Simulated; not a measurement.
# LaCuGa3, a composed functional: a self-consistent calculation at fixed positions

Program: an electronic-structure code (development build), plane waves with its own PAW datasets. The cell is strained, with displaced atoms. It was generated, and needn't be a real material.

## Input

Lengths are in Å, energies in eV and positions fractional. Keys for the starting density, mixing and convergence are left out.

```yaml
crystal:
  lattice:
    - [0.018376, 4.387107, 0.026159]
    - [4.265407, 0.018376, -0.002036]
    - [2.144374, 2.170839, -5.378811]
  atoms:
    - { symbol: La, position: [0.057142, 0.09158, 0.736066], spin: 0.0 }
    - { symbol: Cu, position: [0.536779, 0.53472, 0.930564], spin: 1.0 }
    - { symbol: Ga, position: [0.908805, 0.351817, 0.214717], spin: 0.0 }
    - { symbol: Ga, position: [0.321289, 0.878271, 0.236828], spin: 0.0 }
    - { symbol: Ga, position: [0.72085, 0.724094, 0.468941], spin: 0.0 }
kpoints:
  mp_grid: { grid: [3, 3, 2], shift: [0, 0, 0] }
magnetization:
  spin_polarized: true
scf:
  occupations: { method: fermi_dirac, width: 0.0116 }
  lower_state_search: full
hamiltonian:
  pseudopotentials: { kind: paw }
  xc: { exchange: pbe, correlation: pbe, exx: { coeff: 0.107 } }
basis:
  ecutwfc: 420
```

## Result

The hybrid ran on the mesh above. Its free energy and density were then corrected to a 5×5×4 mesh, by adding the change that a PBE run showed between the two meshes.

- Free energy: -24228.2414 eV per cell, -4845.6483 eV per atom (its zero depends on the PAW datasets)
- Valence electrons: 69
- Spin: collinear
- Total spin moment of the cell: about 0.0 μB

Electrons near each atom are the smooth valence density's integral over a sphere (radii in Å: La 1.40, Cu 1.40, Ga 1.40). The spheres may overlap, only waves up to 11 Å⁻¹ are summed, and the values aren't ionic charges. The spin moments are the program's own, from other spheres that don't overlap.

| Atom | Electrons | Spin moment, μB |
|---|---|---|
| La 1 | 8.12 | 0.02 |
| Cu 2 | 18.58 | 0.01 |
| Ga 3 | 12.09 | 0.01 |
| Ga 4 | 12.10 | 0.01 |
| Ga 5 | 12.27 | 0.00 |

Long-wave Fourier components of the smooth valence density, as its integral over the cell times exp(-iG·r), in electrons:

| h k l | d, Å | Re | Im |
|---|---|---|---|
| 0 0 1 | 5.391 | 7.35 | -9.65 |
| 1 0 0 | 4.080 | -7.88 | 8.21 |
| 1 0 1 | 4.046 | -12.8 | -10.8 |
| 0 1 1 | 3.968 | -11.2 | -10.7 |
| 0 1 0 | 3.965 | -11.3 | 9.46 |
| 1 1 1 | 3.071 | 8.05 | 2.22 |
| 1 -1 0 | 3.045 | 10.6 | 0.85 |
| 1 0 -1 | 2.796 | -8.14 | 0.65 |
| 1 0 2 | 2.764 | -21.4 | 0.46 |
| 0 1 2 | 2.750 | -22.2 | 1.70 |
| 0 1 -1 | 2.747 | -13.2 | -2.62 |
| 0 0 2 | 2.695 | -2.44 | 8.26 |
| 1 1 0 | 2.677 | 8.34 | -28.0 |
| 1 -1 -1 | 2.662 | 2.07 | -22.8 |

This state isn't known to be the ground state.
